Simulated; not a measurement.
# Pd2Pb4, PBE: a self-consistent calculation at fixed positions

Program: an electronic-structure code (development build), plane waves with its own PAW datasets. The cell is disordered. It was generated, and needn't be a real material.

## Input

Lengths are in Å, energies in eV and positions fractional. Keys for the starting density, mixing and convergence are left out.

```yaml
crystal:
  lattice:
    - [5.018024, -0.66335, -0.602752]
    - [0.472748, 5.854707, -0.571596]
    - [-0.834479, 1.014091, 5.114774]
  atoms:
    - { symbol: Pd, position: [0.468858, 0.147218, 0.909152] }
    - { symbol: Pd, position: [0.220697, 0.489349, 0.464958] }
    - { symbol: Pb, position: [0.003049, 0.928748, 0.186184] }
    - { symbol: Pb, position: [0.712973, 0.243944, 0.469598] }
    - { symbol: Pb, position: [0.398337, 0.651453, 0.000836] }
    - { symbol: Pb, position: [0.757014, 0.747399, 0.643368] }
kpoints:
  mp_grid: { grid: [4, 3, 4], shift: [0.0, 0.5, 0.0] }
magnetization:
  spin_polarized: false
scf:
  occupations: { method: fermi_dirac }
  lower_state_search: "off"
hamiltonian:
  pseudopotentials: { kind: paw }
  xc: pbe
basis:
  ecutwfc: 420
```

## Result

- Free energy: -61570.8264 eV per cell, -10261.8044 eV per atom (its zero depends on the PAW datasets)
- Energy extrapolated to zero smearing: -61570.7793 eV per cell
- Valence electrons: 92
- k-points at the start of the run: 26
- Spin: not polarised

Electrons near each atom are the smooth valence density's integral over a sphere (radii in Å: Pd 1.40, Pb 1.40). The spheres may overlap, only waves up to 11 Å⁻¹ are summed, and the values aren't ionic charges.

| Atom | Electrons |
|---|---|
| Pd 1 | 17.14 |
| Pd 2 | 17.19 |
| Pb 3 | 12.05 |
| Pb 4 | 12.06 |
| Pb 5 | 12.06 |
| Pb 6 | 12.10 |

Long-wave Fourier components of the smooth valence density, as the integral over the cell of the density times exp(-iG·r), in electrons:

| h k l | d, Å | Re | Im |
|---|---|---|---|
| 0 1 0 | 5.880 | -2.35 | 0.59 |
| 0 0 1 | 5.031 | -4.36 | 1.33 |
| 1 0 0 | 4.870 | -12.0 | -3.33 |
| 1 0 -1 | 4.161 | -8.77 | 6.34 |
| 0 1 1 | 3.975 | 18.6 | 3.79 |
| 1 -1 0 | 3.778 | 0.60 | 3.98 |
| 1 1 0 | 3.724 | 3.13 | 25.7 |
| 0 1 -1 | 3.687 | 17.1 | 4.23 |
| 1 -1 -1 | 3.524 | -3.22 | -12.0 |
| 1 1 -1 | 3.282 | 1.69 | 10.8 |
| 1 0 1 | 3.077 | -19.6 | -20.4 |
| 0 2 0 | 2.940 | -4.19 | -11.5 |
| 1 1 1 | 2.769 | 3.64 | -23.3 |
| 1 -1 1 | 2.686 | 6.53 | -12.6 |

This state isn't known to be the ground state.
